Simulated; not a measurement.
# K4Ge2As4, a composed functional: a self-consistent calculation at fixed positions

Program: an electronic-structure code (development build), plane waves with its own PAW datasets. The cell is a slab in vacuum. It was generated, and needn't be a real material.

## Input

Lengths are in Å, energies in eV and positions fractional. Keys for the starting density, mixing and convergence are left out.

```yaml
crystal:
  lattice:
    - [8.57666, 0.0, 0.0]
    - [-2.74337, 6.16939, 0.0]
    - [0.0, 0.0, 22.36448921]
  atoms:
    - { symbol: K, position: [0.544714, 0.307779, 0.46152969] }
    - { symbol: K, position: [0.15045, 0.533661, 0.45372101] }
    - { symbol: K, position: [0.716937, 0.8381, 0.38006681] }
    - { symbol: K, position: [0.982857, 0.985209, 0.54557719] }
    - { symbol: Ge, position: [0.575892, 0.521546, 0.60110417] }
    - { symbol: Ge, position: [0.635963, 0.045519, 0.60959803] }
    - { symbol: As, position: [0.163028, 0.104331, 0.3910257] }
    - { symbol: As, position: [0.499929, 0.76654, 0.52385209] }
    - { symbol: As, position: [0.842902, 0.413753, 0.59180136] }
    - { symbol: As, position: [0.365785, 0.215649, 0.61993319] }
kpoints:
  mp_grid: { grid: [3, 3, 1], shift: [0.5, 0.5, 0.0] }
magnetization:
  spin_polarized: false
scf:
  occupations: { method: cold, width: 0.1837 }
  lower_state_search: "off"
hamiltonian:
  pseudopotentials: { kind: paw }
  xc:
    exchange: { pbe: { weight: 1.0, kappa: 0.483, mu: 0.2341 } }
    correlation: pbesol
efield:
  axis: 3
  dipole_correction: true
basis:
  ecutwfc: 420
```

## Result

- Free energy: -34201.3684 eV per cell, -3420.1368 eV per atom (its zero depends on the PAW datasets)
- Energy extrapolated to zero smearing: -34201.3798 eV per cell
- Valence electrons: 124
- k-points at the start of the run: 5
- Spin: not polarised

Electrons near each atom are the smooth valence density's integral over a sphere (radii in Å: K 1.40, Ge 1.40, As 1.40). The spheres may overlap, only waves up to 11 Å⁻¹ are summed, and the values aren't ionic charges.

| Atom | Electrons |
|---|---|
| K 1 | 7.81 |
| K 2 | 7.83 |
| K 3 | 7.79 |
| K 4 | 7.81 |
| Ge 5 | 12.96 |
| Ge 6 | 12.67 |
| As 7 | 13.71 |
| As 8 | 13.90 |
| As 9 | 13.89 |
| As 10 | 14.01 |

Long-wave Fourier components of the smooth valence density, as its integral over the cell times exp(-iG·r), in electrons:

| h k l | d, Å | Re | Im |
|---|---|---|---|
| 0 0 1 | 22.364 | -103 | 20.0 |
| 0 0 2 | 11.182 | 52.4 | -31.5 |
| 1 0 0 | 7.837 | -25.1 | 8.97 |
| 0 0 3 | 7.455 | 4.21 | 30.3 |
| 1 0 1 | 7.396 | 7.81 | -24.8 |
| 1 0 -1 | 7.396 | 33.9 | 10.0 |
| 1 0 2 | 6.418 | 11.6 | 28.8 |
| 1 0 -2 | 6.418 | -33.0 | -22.4 |
| 1 -1 0 | 6.232 | 16.3 | -2.89 |
| 0 1 0 | 6.169 | 4.58 | -15.3 |
| 1 -1 1 | 6.003 | -4.91 | -9.33 |
| 1 -1 -1 | 6.003 | -18.5 | 9.48 |
| 0 1 1 | 5.947 | 7.66 | 1.27 |
| 0 1 -1 | 5.947 | -11.4 | 18.5 |

This state isn't known to be the ground state.
